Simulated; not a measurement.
# Sb2Te2Ga2, PBE: a self-consistent calculation at fixed positions

Program: an electronic-structure code (development build), plane waves with its own PAW datasets. The cell is a known structure type with other elements put in, at an estimated volume. It was generated, and needn't be a real material.

## Input

Lengths are in Å, energies in eV and positions fractional. Keys for the starting density, mixing and convergence are left out.

```yaml
crystal:
  lattice:
    - [4.162343, 0.0, 0.0]
    - [0.0, 4.162343, 0.0]
    - [0.0, 0.0, 8.754206]
  atoms:
    - { symbol: Sb, position: [0.0, 0.0, 0.0] }
    - { symbol: Sb, position: [0.5, 0.5, 0.0] }
    - { symbol: Te, position: [0.5, 0.0, 0.64] }
    - { symbol: Te, position: [0.0, 0.5, 0.36] }
    - { symbol: Ga, position: [0.5, 0.0, 0.25] }
    - { symbol: Ga, position: [0.0, 0.5, 0.75] }
kpoints:
  mp_grid: { grid: [4, 4, 2], shift: [0.0, 0.0, 0.0] }
magnetization:
  spin_polarized: false
scf:
  occupations: { method: fermi_dirac }
  lower_state_search: "off"
hamiltonian:
  pseudopotentials: { kind: paw }
  xc: pbe
basis:
  ecutwfc: 420
```

## Result

- Free energy: -34493.6119 eV per cell, -5748.9353 eV per atom (its zero depends on the PAW datasets)
- Energy extrapolated to zero smearing: -34493.5392 eV per cell
- Valence electrons: 88
- k-points at the start of the run: 12
- Spin: not polarised

Electrons near each atom are the smooth valence density's integral over a sphere (radii in Å: Sb 1.40, Te 1.40, Ga 1.40). The spheres may overlap, only waves up to 11 Å⁻¹ are summed, and the values aren't ionic charges.

| Atom | Electrons |
|---|---|
| Sb 1 | 13.11 |
| Sb 2 | 13.11 |
| Te 3 | 13.99 |
| Te 4 | 13.99 |
| Ga 5 | 11.78 |
| Ga 6 | 11.78 |

Long-wave Fourier components of the smooth valence density, as its integral over the cell times exp(-iG·r), in electrons:

| h k l | d, Å | Re | Im |
|---|---|---|---|
| 0 0 1 | 8.754 | 8.78 | 0.00 |
| 0 0 2 | 4.377 | -3.29 | 0.00 |
| 0 1 1 | 3.759 | 0.00 | -3.03 |
| 0 1 -1 | 3.759 | 0.00 | 3.03 |
| 1 0 1 | 3.759 | 0.00 | 3.03 |
| 1 0 -1 | 3.759 | 0.00 | -3.03 |
| 0 1 2 | 3.016 | 0.00 | -18.5 |
| 0 1 -2 | 3.016 | 0.00 | 18.5 |
| 1 0 2 | 3.016 | 0.00 | 18.5 |
| 1 0 -2 | 3.016 | 0.00 | -18.5 |
| 1 1 0 | 2.943 | -18.8 | 0.00 |
| 1 -1 0 | 2.943 | -18.8 | 0.00 |
| 0 0 3 | 2.918 | 33.3 | 0.00 |
| 1 1 1 | 2.790 | 27.7 | 0.00 |

This state isn't known to be the ground state.
